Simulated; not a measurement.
# Ni2H2Er, r2SCAN0: a self-consistent calculation at fixed positions

Program: an electronic-structure code (development build), plane waves with its own PAW datasets. The cell is a known structure type with other elements put in, at an estimated volume. It was generated, and needn't be a real material.

## Input

Lengths are in Å, energies in eV and positions fractional. Keys for the starting density, mixing and convergence are left out.

```yaml
crystal:
  lattice:
    - [3.746457, 0.0, 0.0]
    - [-1.873228, 3.244528, 0.0]
    - [0.0, 0.0, 3.824871]
  atoms:
    - { symbol: Ni, position: [0.3333, 0.6667, 0.5] }
    - { symbol: Ni, position: [0.6666, 0.3333, 0.5] }
    - { symbol: H, position: [0.6667, 0.3333, 0.0] }
    - { symbol: H, position: [0.3334, 0.6667, 0.0] }
    - { symbol: Er, position: [0.0, 0.0, 0.0] }
kpoints:
  mp_grid: { grid: [3, 3, 3], shift: [0, 0, 0] }
magnetization:
  spin_polarized: false
scf:
  occupations: { method: fermi_dirac }
hamiltonian:
  pseudopotentials: { kind: paw }
  xc: r2scan0
basis:
  ecutwfc: 500
```

## Result

The hybrid ran on the mesh above. Its free energy and density were then corrected to a 6×6×5 mesh, by adding the change that an r2SCAN run showed between the two meshes.

- Free energy: -23806.8473 eV per cell, -4761.3695 eV per atom (its zero depends on the PAW datasets)
- Valence electrons: 60
- Spin: not polarised

Electrons near each atom are the smooth valence density's integral over a sphere (radii in Å: Ni 1.38, H 0.66, Er 1.40). The spheres may overlap, only waves up to 11 Å⁻¹ are summed, and the values aren't ionic charges.

| Atom | Electrons |
|---|---|
| Ni 1 | 18.27 |
| Ni 2 | 18.27 |
| H 3 | 0.71 |
| H 4 | 0.71 |
| Er 5 | 20.17 |

Long-wave Fourier components of the smooth valence density, as its integral over the cell times exp(-iG·r), in electrons:

| h k l | d, Å | Re | Im |
|---|---|---|---|
| 0 0 1 | 3.825 | -11.9 | 0.00 |
| 0 1 0 | 3.244 | 0.37 | 0.00 |
| 1 0 0 | 3.244 | 0.37 | 0.00 |
| 1 -1 0 | 3.244 | 0.39 | 0.00 |
| 0 1 1 | 2.474 | 24.3 | 0.00 |
| 0 1 -1 | 2.474 | 24.3 | 0.00 |
| 1 0 1 | 2.474 | 24.3 | 0.00 |
| 1 0 -1 | 2.474 | 24.3 | 0.00 |
| 1 -1 1 | 2.474 | 24.3 | 0.00 |
| 1 -1 -1 | 2.474 | 24.3 | 0.00 |
| 0 0 2 | 1.912 | 30.8 | 0.00 |
| 1 -2 0 | 1.873 | 30.2 | 0.01 |
| 1 1 0 | 1.873 | 30.2 | 0.01 |
| 2 -1 0 | 1.873 | 30.2 | 0.01 |

A later search on this cell and these settings reached a lower state, so the state above isn't the ground state.
